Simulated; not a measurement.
# Yb4Ni4Al4, r2SCAN: a self-consistent calculation at fixed positions

Program: an electronic-structure code (development build), plane waves with its own PAW datasets. The cell is a known structure type with other elements put in, at an estimated volume. It was generated, and needn't be a real material.

## Input

Lengths are in Å, energies in eV and positions fractional. Keys for the starting density, mixing and convergence are left out.

```yaml
crystal:
  lattice:
    - [6.649147, 0.0, 0.0]
    - [0.0, 4.05774, 0.0]
    - [0.0, 0.0, 7.76242]
  atoms:
    - { symbol: Yb, position: [0.03427, 0.25, 0.67825] }
    - { symbol: Yb, position: [0.46573, 0.75, 0.17825] }
    - { symbol: Yb, position: [0.53427, 0.25, 0.82175] }
    - { symbol: Yb, position: [0.96573, 0.75, 0.32175] }
    - { symbol: Ni, position: [0.2647, 0.25, 0.37582] }
    - { symbol: Ni, position: [0.2353, 0.75, 0.87582] }
    - { symbol: Ni, position: [0.7647, 0.25, 0.12418] }
    - { symbol: Ni, position: [0.7353, 0.75, 0.62418] }
    - { symbol: Al, position: [0.13678, 0.25, 0.05922] }
    - { symbol: Al, position: [0.36322, 0.75, 0.55922] }
    - { symbol: Al, position: [0.63678, 0.25, 0.44078] }
    - { symbol: Al, position: [0.86322, 0.75, 0.94078] }
kpoints:
  mp_grid: { grid: [3, 5, 3], shift: [0.0, 0.5, 0.0] }
magnetization:
  spin_polarized: false
scf:
  occupations: { method: fermi_dirac }
  lower_state_search: standard
hamiltonian:
  pseudopotentials: { kind: paw }
  xc: r2scan
basis:
  ecutwfc: 500
```

## Result

- Free energy: -80772.4315 eV per cell, -6731.0360 eV per atom (its zero depends on the PAW datasets)
- Energy extrapolated to zero smearing: -80772.1436 eV per cell
- Valence electrons: 180
- k-points at the start of the run: 12
- Spin: not polarised

Electrons near each atom are the smooth valence density's integral over a sphere (radii in Å: Yb 1.40, Ni 1.38, Al 1.40). The spheres may overlap, only waves up to 11 Å⁻¹ are summed, and the values aren't ionic charges.

| Atom | Electrons |
|---|---|
| Yb 1 | 22.12 |
| Yb 2 | 22.12 |
| Yb 3 | 22.12 |
| Yb 4 | 22.12 |
| Ni 5 | 17.78 |
| Ni 6 | 17.78 |
| Ni 7 | 17.78 |
| Ni 8 | 17.78 |
| Al 9 | 2.26 |
| Al 10 | 2.26 |
| Al 11 | 2.26 |
| Al 12 | 2.26 |

Long-wave Fourier components of the smooth valence density, as the integral over the cell of the density times exp(-iG·r), in electrons:

| h k l | d, Å | Re | Im |
|---|---|---|---|
| 1 0 1 | 5.050 | -26.4 | 0.00 |
| 1 0 -1 | 5.050 | -26.4 | 0.00 |
| 0 0 2 | 3.881 | -42.5 | 0.00 |
| 0 1 1 | 3.596 | 22.1 | 0.00 |
| 0 1 -1 | 3.596 | -22.1 | 0.00 |
| 1 0 2 | 3.352 | 44.0 | 0.00 |
| 1 0 -2 | 3.352 | -44.0 | 0.00 |
| 2 0 0 | 3.325 | 6.33 | 0.00 |
| 1 1 1 | 3.163 | 44.1 | 0.00 |
| 1 1 -1 | 3.163 | 44.1 | 0.00 |
| 1 -1 1 | 3.163 | -44.1 | 0.00 |
| 1 -1 -1 | 3.163 | -44.1 | 0.00 |
| 2 0 1 | 3.056 | 31.3 | 0.00 |
| 2 0 -1 | 3.056 | -31.3 | 0.00 |

This state isn't known to be the ground state. Spin polarisation was switched off, and a magnetic state may lie much lower.
